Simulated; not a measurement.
# YCsS2, PBE: a self-consistent calculation at fixed positions

Program: an electronic-structure code (development build), plane waves with its own PAW datasets. The cell is a known structure type with other elements put in, at an estimated volume. It was generated, and needn't be a real material.

## Input

Lengths are in Å, energies in eV and positions fractional. Keys for the starting density, mixing and convergence are left out.

```yaml
crystal:
  lattice:
    - [4.058568, 0.0, 0.0]
    - [-2.029284, 3.51483, 0.0]
    - [-2.029284, 1.17161, 7.635555]
  atoms:
    - { symbol: "Y", position: [0.5, 0.5, 0.5] }
    - { symbol: Cs, position: [0.0, 0.0, 0.0] }
    - { symbol: S, position: [0.2309, 0.7691, 0.6927] }
    - { symbol: S, position: [0.7691, 0.2309, 0.3073] }
kpoints:
  mp_grid: { grid: [5, 5, 3], shift: [0.0, 0.0, 0.5] }
magnetization:
  spin_polarized: false
scf:
  occupations: { method: fermi_dirac }
  lower_state_search: "off"
hamiltonian:
  pseudopotentials: { kind: paw }
  xc: pbe
basis:
  ecutwfc: 420
```

## Result

- Free energy: -11330.8620 eV per cell, -2832.7155 eV per atom (its zero depends on the PAW datasets)
- Energy extrapolated to zero smearing: -11330.8620 eV per cell
- Valence electrons: 32
- k-points at the start of the run: 24
- Spin: not polarised

Electrons near each atom are the smooth valence density's integral over a sphere (radii in Å: Y 1.40, Cs 1.40, S 1.32). The spheres may overlap, only waves up to 11 Å⁻¹ are summed, and the values aren't ionic charges.

| Atom | Electrons |
|---|---|
| Y 1 | 8.81 |
| Cs 2 | 6.74 |
| S 3 | 5.41 |
| S 4 | 5.41 |

Long-wave Fourier components of the smooth valence density, as the integral over the cell of the density times exp(-iG·r), in electrons:

| h k l | d, Å | Re | Im |
|---|---|---|---|
| 0 0 1 | 7.636 | -5.91 | 0.00 |
| 0 0 2 | 3.818 | 5.33 | 0.00 |
| 0 1 0 | 3.474 | -1.31 | 0.00 |
| 1 0 0 | 3.474 | -1.31 | 0.00 |
| 1 -1 -1 | 3.474 | -1.31 | 0.00 |
| 0 1 1 | 3.360 | 3.28 | 0.00 |
| 1 0 -1 | 3.360 | 3.28 | 0.00 |
| 1 -1 0 | 3.360 | 3.28 | 0.00 |
| 0 1 -1 | 2.996 | 13.0 | 0.00 |
| 1 0 1 | 2.996 | 13.0 | 0.00 |
| 1 -1 -2 | 2.996 | 13.0 | 0.00 |
| 0 1 2 | 2.789 | 0.38 | 0.00 |
| 1 0 -2 | 2.789 | 0.38 | 0.00 |
| 1 -1 1 | 2.789 | 0.38 | 0.00 |

This state isn't known to be the ground state.
